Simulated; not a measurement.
# La2AsMgSb6, a composed functional: a self-consistent calculation at fixed positions

Program: an electronic-structure code (development build), plane waves with its own PAW datasets. The cell is a known structure type with other elements put in, at an estimated volume. It was generated, and needn't be a real material.

## Input

Lengths are in Å, energies in eV and positions fractional. Keys for the starting density, mixing and convergence are left out.

```yaml
crystal:
  lattice:
    - [3.3701, 1.945726, 5.432718]
    - [-3.3701, 1.945726, 5.432718]
    - [0.0, -3.891453, 5.432718]
  atoms:
    - { symbol: La, position: [0.752, 0.752, 0.752] }
    - { symbol: As, position: [0.503, 0.503, 0.503] }
    - { symbol: Mg, position: [0.0, 0.0, 0.0] }
    - { symbol: Sb, position: [0.69, 0.255, 0.789] }
    - { symbol: Sb, position: [0.789, 0.69, 0.255] }
    - { symbol: Sb, position: [0.255, 0.789, 0.69] }
    - { symbol: Sb, position: [0.208, 0.324, 0.735] }
    - { symbol: Sb, position: [0.735, 0.208, 0.324] }
    - { symbol: Sb, position: [0.324, 0.735, 0.208] }
    - { symbol: La, position: [0.248, 0.248, 0.248] }
kpoints:
  mp_grid: { grid: [4, 4, 4], shift: [0.5, 0.5, 0.5] }
magnetization:
  spin_polarized: false
scf:
  occupations: { method: fermi_dirac }
  lower_state_search: "off"
hamiltonian:
  pseudopotentials: { kind: paw }
  xc: { exchange: b88, correlation: lda }
basis:
  ecutwfc: 420
```

## Result

- Free energy: -58886.4861 eV per cell, -5888.6486 eV per atom (its zero depends on the PAW datasets)
- Energy extrapolated to zero smearing: -58886.3907 eV per cell
- Valence electrons: 137
- k-points at the start of the run: 12
- Spin: not polarised

Electrons near each atom are the smooth valence density's integral over a sphere (radii in Å: La 1.40, As 1.40, Mg 1.40, Sb 1.40). The spheres may overlap, only waves up to 11 Å⁻¹ are summed, and the values aren't ionic charges.

| Atom | Electrons |
|---|---|
| La 1 | 8.42 |
| As 2 | 15.89 |
| Mg 3 | 9.76 |
| Sb 4 | 13.63 |
| Sb 5 | 13.63 |
| Sb 6 | 13.63 |
| Sb 7 | 13.62 |
| Sb 8 | 13.62 |
| Sb 9 | 13.62 |
| La 10 | 8.39 |

Long-wave Fourier components of the smooth valence density, as its integral over the cell times exp(-iG·r), in electrons:

| h k l | d, Å | Re | Im |
|---|---|---|---|
| 0 0 1 | 5.495 | -9.56 | 0.71 |
| 0 1 0 | 5.495 | -9.56 | 0.71 |
| 1 0 0 | 5.495 | -9.56 | 0.71 |
| 1 1 1 | 5.433 | -12.6 | 0.74 |
| 0 1 1 | 4.745 | 28.2 | 0.99 |
| 1 1 0 | 4.745 | 28.2 | 0.99 |
| 1 0 1 | 4.745 | 28.2 | 0.99 |
| 0 1 -1 | 3.370 | 6.68 | 1.69 |
| 1 0 -1 | 3.370 | 6.68 | -1.69 |
| 1 -1 0 | 3.370 | 6.68 | 1.69 |
| 1 2 1 | 3.341 | 11.1 | 0.40 |
| 1 1 2 | 3.341 | 11.1 | 0.40 |
| 2 1 1 | 3.341 | 11.1 | 0.40 |
| 1 1 -1 | 2.873 | -0.53 | -1.29 |

This state isn't known to be the ground state.
